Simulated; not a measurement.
# Cr4V2C4, PBE: a self-consistent calculation at fixed positions

Program: an electronic-structure code (development build), plane waves with its own PAW datasets. The cell is a slab in vacuum. It was generated, and needn't be a real material.

## Input

Lengths are in Å, energies in eV and positions fractional. Keys for the starting density, mixing and convergence are left out.

```yaml
crystal:
  lattice:
    - [2.841158, 0.0, 0.0]
    - [-0.001341, -6.938812, 0.0]
    - [0.0, 0.0, 20.79168713]
  atoms:
    - { symbol: Cr, position: [0.518968, 0.919563, 0.52709838] }
    - { symbol: Cr, position: [0.97434, 0.414194, 0.43038789] }
    - { symbol: Cr, position: [0.030774, 0.084329, 0.42795766] }
    - { symbol: Cr, position: [0.531992, 0.560778, 0.51736508] }
    - { symbol: V, position: [0.572534, 0.763471, 0.40881723] }
    - { symbol: V, position: [0.965774, 0.231795, 0.53627326] }
    - { symbol: C, position: [0.150051, 0.792923, 0.46859521] }
    - { symbol: C, position: [0.558677, 0.246799, 0.46833748] }
    - { symbol: C, position: [0.05899, 0.999302, 0.5818499] }
    - { symbol: C, position: [0.068394, 0.490835, 0.59118277] }
kpoints:
  mp_grid: { grid: [6, 3, 1], shift: [0.0, 0.0, 0.0] }
magnetization:
  spin_polarized: false
scf:
  occupations: { method: methfessel_paxton, width: 0.1914 }
  lower_state_search: "off"
hamiltonian:
  pseudopotentials: { kind: paw }
  xc: pbe
efield:
  axis: 3
  dipole_correction: true
basis:
  ecutwfc: 420
```

## Result

- Free energy: -20328.3672 eV per cell, -2032.8367 eV per atom (its zero depends on the PAW datasets)
- Energy extrapolated to zero smearing: -20328.3714 eV per cell
- Valence electrons: 98
- k-points at the start of the run: 10
- Spin: not polarised

Electrons near each atom are the smooth valence density's integral over a sphere (radii in Å: Cr 1.40, V 1.40, C 1.06). The spheres may overlap, only waves up to 11 Å⁻¹ are summed, and the values aren't ionic charges.

| Atom | Electrons |
|---|---|
| Cr 1 | 14.59 |
| Cr 2 | 14.06 |
| Cr 3 | 14.04 |
| Cr 4 | 13.83 |
| V 5 | 12.87 |
| V 6 | 13.34 |
| C 7 | 4.24 |
| C 8 | 4.29 |
| C 9 | 3.83 |
| C 10 | 3.36 |

Long-wave Fourier components of the smooth valence density, as its integral over the cell times exp(-iG·r), in electrons:

| h k l | d, Å | Re | Im |
|---|---|---|---|
| 0 0 1 | 20.792 | -90.2 | -9.55 |
| 0 0 2 | 10.396 | 69.6 | 15.5 |
| 0 1 0 | 6.939 | 2.78 | -2.42 |
| 0 0 3 | 6.931 | -42.2 | -15.7 |
| 0 1 1 | 6.582 | -0.69 | 2.54 |
| 0 1 -1 | 6.582 | -4.26 | 2.94 |
| 0 1 2 | 5.771 | -0.84 | -3.40 |
| 0 1 -2 | 5.771 | 4.08 | -3.37 |
| 0 0 4 | 5.198 | 15.8 | 10.0 |
| 0 1 3 | 4.904 | 1.18 | 4.35 |
| 0 1 -3 | 4.904 | -1.90 | 2.78 |
| 0 1 4 | 4.160 | -0.41 | -4.44 |
| 0 1 -4 | 4.160 | -1.75 | -0.56 |
| 0 0 5 | 4.158 | 4.14 | -0.10 |

This state isn't known to be the ground state.
